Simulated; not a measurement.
# MgN2Be2Lu2Ge4, PBE: a self-consistent calculation at fixed positions

Program: an electronic-structure code (development build), plane waves with its own PAW datasets. The cell is a stack of two films. It was generated, and needn't be a real material.

## Input

Lengths are in Å, energies in eV and positions fractional. Keys for the starting density, mixing and convergence are left out.

```yaml
crystal:
  lattice:
    - [3.453738, -0.002833, 0.008954]
    - [1.72932, -2.974343, 0.006916]
    - [0.038843, -0.012218, 14.886144]
  atoms:
    - { symbol: Mg, position: [0.444048, 0.65702, 0.130926] }
    - { symbol: "N", position: [0.786737, 0.978144, 0.202826] }
    - { symbol: "N", position: [0.134463, 0.302051, 0.05725] }
    - { symbol: Be, position: [0.797981, 0.98856, 0.030752] }
    - { symbol: Be, position: [0.116874, 0.321524, 0.226645] }
    - { symbol: Lu, position: [0.525287, 0.229953, 0.363342] }
    - { symbol: Lu, position: [0.531841, 0.209064, 0.719487] }
    - { symbol: Ge, position: [0.843165, 0.550329, 0.534516] }
    - { symbol: Ge, position: [0.855864, 0.537308, 0.898871] }
    - { symbol: Ge, position: [0.171816, 0.905847, 0.544965] }
    - { symbol: Ge, position: [0.164945, 0.882475, 0.901924] }
kpoints:
  mp_grid: { grid: [6, 6, 2], shift: [0.5, 0.0, 0.0] }
magnetization:
  spin_polarized: false
scf:
  occupations: { method: fermi_dirac }
  lower_state_search: "off"
hamiltonian:
  pseudopotentials: { kind: paw }
  xc: pbe
basis:
  ecutwfc: 420
```

## Result

- Free energy: -49511.5813 eV per cell, -4501.0528 eV per atom (its zero depends on the PAW datasets)
- Energy extrapolated to zero smearing: -49511.5152 eV per cell
- Valence electrons: 130
- k-points at the start of the run: 36
- Spin: not polarised

Electrons near each atom are the smooth valence density's integral over a sphere (radii in Å: Mg 1.40, N 1.02, Be 1.31, Lu 1.40, Ge 1.40). The spheres may overlap, only waves up to 11 Å⁻¹ are summed, and the values aren't ionic charges.

| Atom | Electrons |
|---|---|
| Mg 1 | 9.50 |
| N 2 | 4.79 |
| N 3 | 4.80 |
| Be 4 | 2.20 |
| Be 5 | 2.15 |
| Lu 6 | 22.97 |
| Lu 7 | 22.87 |
| Ge 8 | 14.49 |
| Ge 9 | 14.52 |
| Ge 10 | 14.48 |
| Ge 11 | 14.58 |

Long-wave Fourier components of the smooth valence density, as its integral over the cell times exp(-iG·r), in electrons:

| h k l | d, Å | Re | Im |
|---|---|---|---|
| 0 0 1 | 14.886 | -10.2 | 12.5 |
| 0 0 2 | 7.443 | 4.89 | 10.5 |
| 0 0 3 | 4.962 | -2.53 | 3.73 |
| 0 0 4 | 3.721 | -14.7 | 3.33 |
| 1 1 0 | 2.989 | 4.64 | 12.7 |
| 1 0 0 | 2.984 | -15.5 | 3.39 |
| 0 0 5 | 2.977 | -33.3 | 45.4 |
| 0 1 0 | 2.973 | 1.77 | -13.5 |
| 1 1 1 | 2.933 | 5.13 | -16.3 |
| 1 0 1 | 2.928 | 11.2 | 2.61 |
| 1 1 -1 | 2.927 | -2.03 | -11.2 |
| 1 0 -1 | 2.924 | 11.4 | -13.4 |
| 0 1 1 | 2.916 | -5.67 | 15.7 |
| 0 1 -1 | 2.914 | -3.98 | 12.6 |

This state isn't known to be the ground state.
